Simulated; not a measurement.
# DyS, HSE06: a self-consistent calculation at fixed positions

Program: an electronic-structure code (development build), plane waves with its own PAW datasets. The cell is a known structure type with other elements put in, at an estimated volume. It was generated, and needn't be a real material.

## Input

Lengths are in Å, energies in eV and positions fractional. Keys for the starting density, mixing and convergence are left out.

```yaml
crystal:
  lattice:
    - [0.0, 2.871162, 2.871162]
    - [2.871162, 0.0, 2.871162]
    - [2.871162, 2.871162, 0.0]
  atoms:
    - { symbol: Dy, position: [0.0, 0.0, 0.0], spin: 5.0 }
    - { symbol: S, position: [0.5, 0.5, 0.5], spin: 0.0 }
kpoints:
  mp_grid: { grid: [3, 3, 3], shift: [0, 0, 0] }
magnetization:
  spin_polarized: true
scf:
  occupations: { method: fermi_dirac }
hamiltonian:
  pseudopotentials: { kind: paw }
  xc: hse06
basis:
  ecutwfc: 420
```

## Result

The hybrid ran on the mesh above. Its free energy and density were then corrected to a 5×5×5 mesh, by adding the change that a PBE run showed between the two meshes.

- Free energy: -11512.8594 eV per cell, -5756.4297 eV per atom (its zero depends on the PAW datasets)
- Valence electrons: 26
- Spin: collinear
- Total spin moment of the cell: about 4.4 μB

Electrons near each atom are the smooth valence density's integral over a sphere (radii in Å: Dy 1.40, S 1.32). The spheres may overlap, only waves up to 11 Å⁻¹ are summed, and the values aren't ionic charges. The spin moments are the program's own, from other spheres that don't overlap.

| Atom | Electrons | Spin moment, μB |
|---|---|---|
| Dy 1 | 17.80 | 4.49 |
| S 2 | 5.43 | -0.03 |

Long-wave Fourier components of the smooth valence density, as its integral over the cell times exp(-iG·r), in electrons:

| h k l | d, Å | Re | Im |
|---|---|---|---|
| 0 0 1 | 3.315 | 10.4 | 0.00 |
| 0 1 0 | 3.315 | 10.4 | 0.00 |
| 1 0 0 | 3.315 | 10.4 | 0.00 |
| 1 1 1 | 3.315 | 10.4 | 0.00 |
| 0 1 1 | 2.871 | 14.7 | 0.00 |
| 1 0 1 | 2.871 | 14.7 | 0.00 |
| 1 1 0 | 2.871 | 14.7 | 0.00 |
| 0 1 -1 | 2.030 | 9.68 | 0.00 |
| 1 0 -1 | 2.030 | 9.70 | 0.00 |
| 1 1 2 | 2.030 | 9.72 | 0.00 |
| 1 2 1 | 2.030 | 9.68 | 0.00 |
| 1 -1 0 | 2.030 | 9.70 | 0.00 |
| 2 1 1 | 2.030 | 9.70 | 0.00 |
| 0 1 2 | 1.731 | 6.90 | 0.00 |

This state isn't known to be the ground state. A hybrid can settle in a wrong state on a partly filled d or f shell, so these values are doubtful.
